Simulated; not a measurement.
# F6Ti2, r2SCAN: a self-consistent calculation at fixed positions

Program: an electronic-structure code (development build), plane waves with its own PAW datasets. The cell is a slab in vacuum. It was generated, and needn't be a real material.

## Input

Lengths are in Å, energies in eV and positions fractional. Keys for the starting density, mixing and convergence are left out.

```yaml
crystal:
  lattice:
    - [5.473337, 0.0, 0.0]
    - [2.620593, -4.726919, 0.0]
    - [0.0, 0.0, 16.919911]
  atoms:
    - { symbol: F, position: [0.688644, 0.672278, 0.056178] }
    - { symbol: F, position: [0.525851, 0.084644, 0.173882] }
    - { symbol: F, position: [0.708246, 0.155883, 0.025203] }
    - { symbol: F, position: [0.069212, 0.030674, 0.152061] }
    - { symbol: F, position: [0.210882, 0.633251, 0.040054] }
    - { symbol: F, position: [0.007007, 0.577683, 0.187989] }
    - { symbol: Ti, position: [0.880195, 0.847087, 0.108101] }
    - { symbol: Ti, position: [0.22064, 0.181944, 0.237372] }
kpoints:
  mp_grid: { grid: [4, 4, 1], shift: [0.5, 0.0, 0.0] }
magnetization:
  spin_polarized: false
scf:
  occupations: { method: fermi_dirac }
  lower_state_search: "off"
hamiltonian:
  pseudopotentials: { kind: paw }
  xc: r2scan
basis:
  ecutwfc: 500
```

## Result

- Free energy: -9870.6672 eV per cell, -1233.8334 eV per atom (its zero depends on the PAW datasets)
- Energy extrapolated to zero smearing: -9870.5245 eV per cell
- Valence electrons: 66
- k-points at the start of the run: 8
- Spin: not polarised

Electrons near each atom are the smooth valence density's integral over a sphere (radii in Å: F 0.96, Ti 1.40). The spheres may overlap, only waves up to 11 Å⁻¹ are summed, and the values aren't ionic charges.

| Atom | Electrons |
|---|---|
| F 1 | 6.64 |
| F 2 | 6.77 |
| F 3 | 6.60 |
| F 4 | 6.76 |
| F 5 | 6.61 |
| F 6 | 6.79 |
| Ti 7 | 11.59 |
| Ti 8 | 10.99 |

Long-wave Fourier components of the smooth valence density, as the integral over the cell of the density times exp(-iG·r), in electrons:

| h k l | d, Å | Re | Im |
|---|---|---|---|
| 0 0 1 | 16.920 | 40.3 | -42.2 |
| 0 0 2 | 8.460 | -1.34 | -39.0 |
| 0 0 3 | 5.640 | -11.6 | -11.0 |
| 1 0 0 | 4.787 | 11.7 | 1.07 |
| 0 1 0 | 4.727 | 11.5 | 2.75 |
| 1 1 0 | 4.686 | -10.4 | 12.5 |
| 1 0 1 | 4.606 | 0.53 | -1.52 |
| 1 0 -1 | 4.606 | 10.9 | 18.7 |
| 0 1 1 | 4.553 | 2.37 | -1.66 |
| 0 1 -1 | 4.553 | 7.13 | 18.9 |
| 1 1 1 | 4.516 | 5.08 | 26.0 |
| 1 1 -1 | 4.516 | -3.45 | -0.62 |
| 0 0 4 | 4.230 | 2.83 | 0.09 |
| 1 0 2 | 4.166 | 0.27 | 5.28 |

This state isn't known to be the ground state.
